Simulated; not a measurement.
# Tl4Pd2Sr2, a composed functional: a self-consistent calculation at fixed positions

Program: an electronic-structure code (development build), plane waves with its own PAW datasets. The cell is strained, with displaced atoms. It was generated, and needn't be a real material.

## Input

Lengths are in Å, energies in eV and positions fractional. Keys for the starting density, mixing and convergence are left out.

```yaml
crystal:
  lattice:
    - [4.444788, 0.03261, -0.059562]
    - [2.182473, -5.432647, -0.020896]
    - [0.107943, 0.013153, -8.251706]
  atoms:
    - { symbol: Tl, position: [0.094197, 0.716558, 0.438333] }
    - { symbol: Tl, position: [0.819324, 0.30886, 0.935373] }
    - { symbol: Tl, position: [0.810613, 0.233491, 0.557982] }
    - { symbol: Tl, position: [0.115698, 0.718974, 0.028335] }
    - { symbol: Pd, position: [0.270762, 0.398084, 0.746676] }
    - { symbol: Pd, position: [0.66632, 0.571546, 0.23285] }
    - { symbol: Sr, position: [0.383196, 0.11361, 0.266735] }
    - { symbol: Sr, position: [0.555088, 0.842995, 0.71405] }
kpoints:
  mp_grid: { grid: [4, 4, 3], shift: [0.0, 0.5, 0.0] }
magnetization:
  spin_polarized: false
scf:
  occupations: { method: fermi_dirac }
  lower_state_search: "off"
hamiltonian:
  pseudopotentials: { kind: paw }
  xc: { exchange: r2scan, correlation: pbesol }
basis:
  ecutwfc: 500
```

## Result

- Free energy: -67006.9060 eV per cell, -8375.8633 eV per atom (its zero depends on the PAW datasets)
- Energy extrapolated to zero smearing: -67006.8396 eV per cell
- Valence electrons: 108
- k-points at the start of the run: 24
- Spin: not polarised

Electrons near each atom are the smooth valence density's integral over a sphere (radii in Å: Tl 1.40, Pd 1.40, Sr 1.40). The spheres may overlap, only waves up to 11 Å⁻¹ are summed, and the values aren't ionic charges.

| Atom | Electrons |
|---|---|
| Tl 1 | 11.41 |
| Tl 2 | 11.39 |
| Tl 3 | 11.43 |
| Tl 4 | 11.35 |
| Pd 5 | 17.39 |
| Pd 6 | 17.30 |
| Sr 7 | 8.05 |
| Sr 8 | 8.08 |

Long-wave Fourier components of the smooth valence density, as its integral over the cell times exp(-iG·r), in electrons:

| h k l | d, Å | Re | Im |
|---|---|---|---|
| 0 0 1 | 8.249 | -0.91 | 2.24 |
| 0 1 0 | 5.449 | -24.0 | -0.86 |
| 0 1 -1 | 4.553 | -24.4 | 1.32 |
| 0 1 1 | 4.540 | 11.0 | 1.40 |
| 1 0 0 | 4.136 | 2.12 | 1.72 |
| 0 0 2 | 4.125 | -11.8 | -1.33 |
| 1 1 0 | 4.093 | 5.98 | 1.62 |
| 1 0 1 | 3.736 | 11.8 | 2.78 |
| 1 1 1 | 3.701 | -13.5 | -7.61 |
| 1 0 -1 | 3.659 | -9.72 | -2.67 |
| 1 1 -1 | 3.633 | 15.4 | -1.24 |
| 0 1 -2 | 3.293 | 10.1 | 4.07 |
| 0 1 2 | 3.284 | 11.9 | 2.66 |
| 1 0 2 | 2.959 | 30.9 | 10.4 |

This state isn't known to be the ground state.
